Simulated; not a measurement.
# OH3Ba2, PBE: a self-consistent calculation at fixed positions

Program: an electronic-structure code (development build), plane waves with its own PAW datasets. The cell is a slab in vacuum. It was generated, and needn't be a real material.

## Input

Lengths are in Å, energies in eV and positions fractional. Keys for the starting density, mixing and convergence are left out.

```yaml
crystal:
  lattice:
    - [4.254542, 0.0, 0.0]
    - [1.961411, 3.635981, 0.0]
    - [0.0, 0.0, 21.72226246]
  atoms:
    - { symbol: O, position: [0.937265, 0.060518, 0.38393063] }
    - { symbol: H, position: [0.416686, 0.204837, 0.59912485] }
    - { symbol: H, position: [0.719278, 0.641109, 0.49932404] }
    - { symbol: H, position: [0.060201, 0.96044, 0.54423136] }
    - { symbol: Ba, position: [0.355829, 0.300445, 0.47710878] }
    - { symbol: Ba, position: [0.767739, 0.618794, 0.61606937] }
kpoints:
  mp_grid: { grid: [5, 5, 1], shift: [0.5, 0.0, 0.0] }
magnetization:
  spin_polarized: false
scf:
  occupations: { method: fermi_dirac }
hamiltonian:
  pseudopotentials: { kind: paw }
  xc: pbe
basis:
  ecutwfc: 420
efield:
  axis: 3
  dipole_correction: true
```

## Result

- Free energy: -12512.3301 eV per cell, -2085.3884 eV per atom (its zero depends on the PAW datasets)
- Energy extrapolated to zero smearing: -12512.1877 eV per cell
- Valence electrons: 29
- k-points at the start of the run: 13
- Spin: not polarised

Electrons near each atom are the smooth valence density's integral over a sphere (radii in Å: O 0.95, H 0.66, Ba 1.40). The spheres may overlap, only waves up to 11 Å⁻¹ are summed, and the values aren't ionic charges.

| Atom | Electrons |
|---|---|
| O 1 | 5.22 |
| H 2 | 0.68 |
| H 3 | 0.67 |
| H 4 | 0.61 |
| Ba 5 | 7.36 |
| Ba 6 | 7.42 |

Long-wave Fourier components of the smooth valence density, as its integral over the cell times exp(-iG·r), in electrons:

| h k l | d, Å | Re | Im |
|---|---|---|---|
| 0 0 1 | 21.722 | -24.1 | 1.85 |
| 0 0 2 | 10.861 | 12.5 | -1.96 |
| 0 0 3 | 7.241 | -0.72 | 0.36 |
| 0 0 4 | 5.431 | -5.71 | 1.65 |
| 0 0 5 | 4.345 | 5.18 | -2.89 |
| 1 0 0 | 3.744 | 1.99 | 3.06 |
| 1 0 1 | 3.690 | -2.90 | -4.02 |
| 1 0 -1 | 3.690 | 1.14 | 1.06 |
| 0 1 0 | 3.636 | 0.21 | -3.08 |
| 0 0 6 | 3.620 | -0.05 | 3.00 |
| 1 1 0 | 3.599 | -1.50 | 0.70 |
| 0 1 1 | 3.586 | -3.30 | -1.53 |
| 0 1 -1 | 3.586 | 3.45 | 7.84 |
| 1 1 1 | 3.550 | 3.83 | -6.57 |

This state isn't known to be the ground state.
